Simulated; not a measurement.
# Li4S4, PBE: a self-consistent calculation at fixed positions

Program: an electronic-structure code (development build), plane waves with its own PAW datasets. The cell is disordered. It was generated, and needn't be a real material.

## Input

Lengths are in Å, energies in eV and positions fractional. Keys for the starting density, mixing and convergence are left out.

```yaml
crystal:
  lattice:
    - [5.372305, -0.864524, 0.808331]
    - [-0.779434, 5.311401, -0.255794]
    - [0.642446, -0.170451, 5.480121]
  atoms:
    - { symbol: Li, position: [0.810471, 0.020932, 0.51711] }
    - { symbol: Li, position: [0.215117, 0.541607, 0.565084] }
    - { symbol: Li, position: [0.471203, 0.753465, 0.966052] }
    - { symbol: Li, position: [0.021415, 0.305006, 0.046187] }
    - { symbol: S, position: [0.312167, 0.047901, 0.707333] }
    - { symbol: S, position: [0.329356, 0.139687, 0.260873] }
    - { symbol: S, position: [0.937943, 0.77317, 0.04729] }
    - { symbol: S, position: [0.689064, 0.453387, 0.444332] }
kpoints:
  mp_grid: { grid: [4, 4, 4], shift: [0.0, 0.0, 0.0] }
magnetization:
  spin_polarized: false
scf:
  occupations: { method: fermi_dirac }
  lower_state_search: "off"
hamiltonian:
  pseudopotentials: { kind: paw }
  xc: pbe
basis:
  ecutwfc: 420
```

## Result

- Free energy: -4430.5388 eV per cell, -553.8173 eV per atom (its zero depends on the PAW datasets)
- Energy extrapolated to zero smearing: -4430.4894 eV per cell
- Valence electrons: 36
- k-points at the start of the run: 36
- Spin: not polarised

Electrons near each atom are the smooth valence density's integral over a sphere (radii in Å: Li 1.40, S 1.32). The spheres may overlap, only waves up to 11 Å⁻¹ are summed, and the values aren't ionic charges.

| Atom | Electrons |
|---|---|
| Li 1 | 2.48 |
| Li 2 | 2.46 |
| Li 3 | 2.46 |
| Li 4 | 2.56 |
| S 5 | 5.18 |
| S 6 | 5.14 |
| S 7 | 5.15 |
| S 8 | 5.16 |

Long-wave Fourier components of the smooth valence density, as its integral over the cell times exp(-iG·r), in electrons:

| h k l | d, Å | Re | Im |
|---|---|---|---|
| 0 0 1 | 5.323 | -1.40 | -2.13 |
| 0 1 0 | 5.120 | 2.87 | -1.21 |
| 1 0 0 | 5.077 | 0.01 | -3.00 |
| 1 -1 0 | 4.280 | 2.24 | -7.22 |
| 1 0 1 | 4.237 | 6.58 | -2.54 |
| 1 -1 1 | 3.770 | -1.66 | -0.84 |
| 0 1 -1 | 3.719 | 4.07 | 3.03 |
| 0 1 1 | 3.662 | -0.43 | 6.13 |
| 1 0 -1 | 3.288 | 1.08 | -0.29 |
| 1 1 0 | 3.173 | -3.16 | -2.33 |
| 1 -1 -1 | 3.023 | 2.65 | 3.17 |
| 1 1 1 | 2.919 | -2.65 | -0.69 |
| 0 0 2 | 2.662 | 5.28 | -2.51 |
| 1 0 2 | 2.643 | 0.97 | 2.25 |

This state isn't known to be the ground state.
